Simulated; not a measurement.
# Ho2O2Cl2, PBE: a self-consistent calculation at fixed positions

Program: an electronic-structure code (development build), plane waves with its own PAW datasets. The cell matches entry 9009168 of the Crystallography Open Database, at 0.973 times its volume per atom.

## Input

Lengths are in Å, energies in eV and positions fractional. Keys for the starting density, mixing and convergence are left out.

```yaml
crystal:
  lattice:
    - [3.857461, 0.0, 0.0]
    - [0.0, 3.857461, 0.0]
    - [0.0, 0.0, 6.541731]
  atoms:
    - { symbol: Ho, position: [0.0, 0.5, 0.17] }
    - { symbol: Ho, position: [0.5, 0.0, 0.83] }
    - { symbol: O, position: [0.0, 0.0, 0.0] }
    - { symbol: O, position: [0.5, 0.5, 0.0] }
    - { symbol: Cl, position: [0.0, 0.5, 0.63] }
    - { symbol: Cl, position: [0.5, 0.0, 0.37] }
kpoints:
  mp_grid: { grid: [5, 5, 3], shift: [0.5, 0.5, 0.5] }
magnetization:
  spin_polarized: false
scf:
  occupations: { method: fermi_dirac }
  lower_state_search: "off"
hamiltonian:
  pseudopotentials: { kind: paw }
  xc: pbe
basis:
  ecutwfc: 420
```

## Result

- Free energy: -25938.8712 eV per cell, -4323.1452 eV per atom (its zero depends on the PAW datasets)
- Energy extrapolated to zero smearing: -25938.2365 eV per cell
- Valence electrons: 68
- k-points at the start of the run: 12
- Spin: not polarised

Electrons near each atom are the smooth valence density's integral over a sphere (radii in Å: Ho 1.40, O 0.95, Cl 1.28). The spheres may overlap, only waves up to 11 Å⁻¹ are summed, and the values aren't ionic charges.

| Atom | Electrons |
|---|---|
| Ho 1 | 19.04 |
| Ho 2 | 19.04 |
| O 3 | 5.73 |
| O 4 | 5.73 |
| Cl 5 | 6.27 |
| Cl 6 | 6.27 |

Long-wave Fourier components of the smooth valence density, as its integral over the cell times exp(-iG·r), in electrons:

| h k l | d, Å | Re | Im |
|---|---|---|---|
| 0 0 1 | 6.542 | 21.1 | 0.00 |
| 0 1 1 | 3.323 | 0.00 | 19.4 |
| 0 1 -1 | 3.323 | 0.00 | -19.4 |
| 1 0 1 | 3.323 | 0.00 | -19.4 |
| 1 0 -1 | 3.323 | 0.00 | 19.4 |
| 0 0 2 | 3.271 | -6.23 | 0.00 |
| 1 1 0 | 2.728 | -22.9 | 0.00 |
| 1 -1 0 | 2.728 | -22.9 | 0.00 |
| 1 1 1 | 2.518 | 0.13 | 0.00 |
| 1 1 -1 | 2.518 | 0.13 | 0.00 |
| 1 -1 1 | 2.518 | 0.13 | 0.00 |
| 1 -1 -1 | 2.518 | 0.13 | 0.00 |
| 0 1 2 | 2.495 | 0.00 | 25.0 |
| 0 1 -2 | 2.495 | 0.00 | -25.0 |

This state isn't known to be the ground state.
